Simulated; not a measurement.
# Mo2Al2B2, r2SCAN: a self-consistent calculation at fixed positions

Program: an electronic-structure code (development build), plane waves with its own PAW datasets. The cell matches entry 4343331 of the Crystallography Open Database, at 0.999 times its volume per atom.

## Input

Lengths are in Å, energies in eV and positions fractional. Keys for the starting density, mixing and convergence are left out.

```yaml
crystal:
  lattice:
    - [1.59899696, 6.95936346, 0.0]
    - [1.59899696, -6.95936346, 0.0]
    - [0.0, 0.0, -3.0930171]
  atoms:
    - { symbol: Mo, position: [0.41052, 0.58948, 0.75] }
    - { symbol: Mo, position: [0.58948, 0.41052, 0.25] }
    - { symbol: Al, position: [0.19849, 0.80151, 0.75] }
    - { symbol: Al, position: [0.80151, 0.19849, 0.25] }
    - { symbol: B, position: [0.9662, 0.0338, 0.25] }
    - { symbol: B, position: [0.0338, 0.9662, 0.75] }
kpoints:
  mp_grid: { grid: [6, 6, 6], shift: [0.5, 0.5, 0.5] }
magnetization:
  spin_polarized: false
scf:
  occupations: { method: fermi_dirac }
  lower_state_search: "off"
hamiltonian:
  pseudopotentials: { kind: paw }
  xc: r2scan
basis:
  ecutwfc: 500
```

## Result

- Free energy: -11332.0282 eV per cell, -1888.6714 eV per atom (its zero depends on the PAW datasets)
- Energy extrapolated to zero smearing: -11332.0033 eV per cell
- Valence electrons: 40
- k-points at the start of the run: 36
- Spin: not polarised

Electrons near each atom are the smooth valence density's integral over a sphere (radii in Å: Mo 1.40, Al 1.40, B 1.15). The spheres may overlap, only waves up to 11 Å⁻¹ are summed, and the values aren't ionic charges.

| Atom | Electrons |
|---|---|
| Mo 1 | 13.02 |
| Mo 2 | 13.02 |
| Al 3 | 2.56 |
| Al 4 | 2.56 |
| B 5 | 3.31 |
| B 6 | 3.31 |

Long-wave Fourier components of the smooth valence density, as its integral over the cell times exp(-iG·r), in electrons:

| h k l | d, Å | Re | Im |
|---|---|---|---|
| 1 -1 0 | 6.959 | 11.8 | 0.00 |
| 2 -2 0 | 3.480 | -8.49 | 0.00 |
| 0 1 0 | 3.117 | -10.4 | 0.00 |
| 1 0 0 | 3.117 | -10.4 | 0.00 |
| 1 -1 1 | 2.826 | -11.6 | 0.00 |
| 1 -1 -1 | 2.826 | 11.6 | 0.00 |
| 1 -2 0 | 2.633 | 2.94 | 0.00 |
| 2 -1 0 | 2.633 | 2.94 | 0.00 |
| 3 -3 0 | 2.320 | -10.2 | 0.00 |
| 2 -2 1 | 2.312 | -7.34 | 0.00 |
| 2 -2 -1 | 2.312 | 7.34 | 0.00 |
| 0 1 1 | 2.195 | -5.62 | 0.00 |
| 0 1 -1 | 2.195 | 5.62 | 0.00 |
| 1 0 1 | 2.195 | 5.62 | 0.00 |

This state isn't known to be the ground state.
